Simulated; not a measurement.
# O6SmBa2, B3LYP5: a self-consistent calculation at fixed positions

Program: an electronic-structure code (development build), plane waves with its own PAW datasets. The system is an isolated atom, molecule or cluster in a periodic box.

## Input

Lengths are in Å, energies in eV and positions fractional. Keys for the starting density, mixing and convergence are left out.

```yaml
crystal:
  lattice:
    - [16.175869, 0.0, 0.0]
    - [0.0, 15.459239, 0.0]
    - [0.0, 0.0, 15.399744]
  atoms:
    - { symbol: O, position: [0.511746002, 0.624869416, 0.539156133] }
    - { symbol: Sm, position: [0.537873859, 0.492522204, 0.516360132], spin: 5 }
    - { symbol: O, position: [0.419530268, 0.477629897, 0.459197553] }
    - { symbol: O, position: [0.489769697, 0.458871912, 0.639954089] }
    - { symbol: O, position: [0.657229247, 0.509698071, 0.571980161] }
    - { symbol: O, position: [0.587165756, 0.522714859, 0.393650051] }
    - { symbol: Ba, position: [0.342770753, 0.576038724, 0.60773666] }
    - { symbol: O, position: [0.564368658, 0.358660274, 0.490348716] }
    - { symbol: Ba, position: [0.439362879, 0.641339726, 0.360045911] }
kpoints:
  mp_grid: { grid: [1, 1, 1], shift: [0, 0, 0] }
magnetization:
  spin_polarized: true
scf:
  occupations: { method: fermi_dirac, width: 0.055 }
hamiltonian:
  pseudopotentials: { kind: paw }
  xc: b3lyp5
basis:
  ecutwfc: 420
```

## Result

- Free energy: -23570.3926 eV per cell, -2618.9325 eV per atom (its zero depends on the PAW datasets)
- Energy extrapolated to zero smearing: -23570.3926 eV per cell
- Valence electrons: 72
- k-points at the start of the run: 1
- Spin: collinear
- Total spin moment of the cell: about 0.0 μB

Electrons near each atom are the smooth valence density's integral over a sphere (radii in Å: O 0.95, Sm 1.40, Ba 1.40). The spheres may overlap, only waves up to 11 Å⁻¹ are summed, and the values aren't ionic charges. The spin moments are the program's own, from other spheres that don't overlap.

| Atom | Electrons | Spin moment, μB |
|---|---|---|
| O 1 | 5.50 | -0.37 |
| Sm 2 | 14.21 | 4.33 |
| O 3 | 5.51 | -0.35 |
| O 4 | 5.45 | -0.63 |
| O 5 | 5.31 | -1.20 |
| O 6 | 5.46 | -0.65 |
| Ba 7 | 7.26 | 0.03 |
| O 8 | 5.29 | -1.22 |
| Ba 9 | 7.26 | 0.03 |

Long-wave Fourier components of the smooth valence density, as its integral over the cell times exp(-iG·r), in electrons:

| h k l | d, Å | Re | Im |
|---|---|---|---|
| 1 0 0 | 16.176 | -60.5 | 1.00 |
| 0 1 0 | 15.459 | -61.6 | 8.42 |
| 0 0 1 | 15.400 | -60.5 | 3.53 |
| 1 1 0 | 11.176 | 57.4 | -8.19 |
| 1 -1 0 | 11.176 | 45.6 | 4.14 |
| 1 0 1 | 11.154 | 52.0 | -3.94 |
| 1 0 -1 | 11.154 | 50.2 | -1.50 |
| 0 1 1 | 10.910 | 54.7 | -10.0 |
| 0 1 -1 | 10.910 | 49.5 | -0.50 |
| 1 1 1 | 9.045 | -52.6 | 9.51 |
| 1 1 -1 | 9.045 | -43.7 | 4.11 |
| 1 -1 1 | 9.045 | -37.4 | 1.73 |
| 1 -1 -1 | 9.045 | -41.4 | -3.08 |
| 2 0 0 | 8.088 | 35.2 | -3.77 |

This state isn't known to be the ground state.
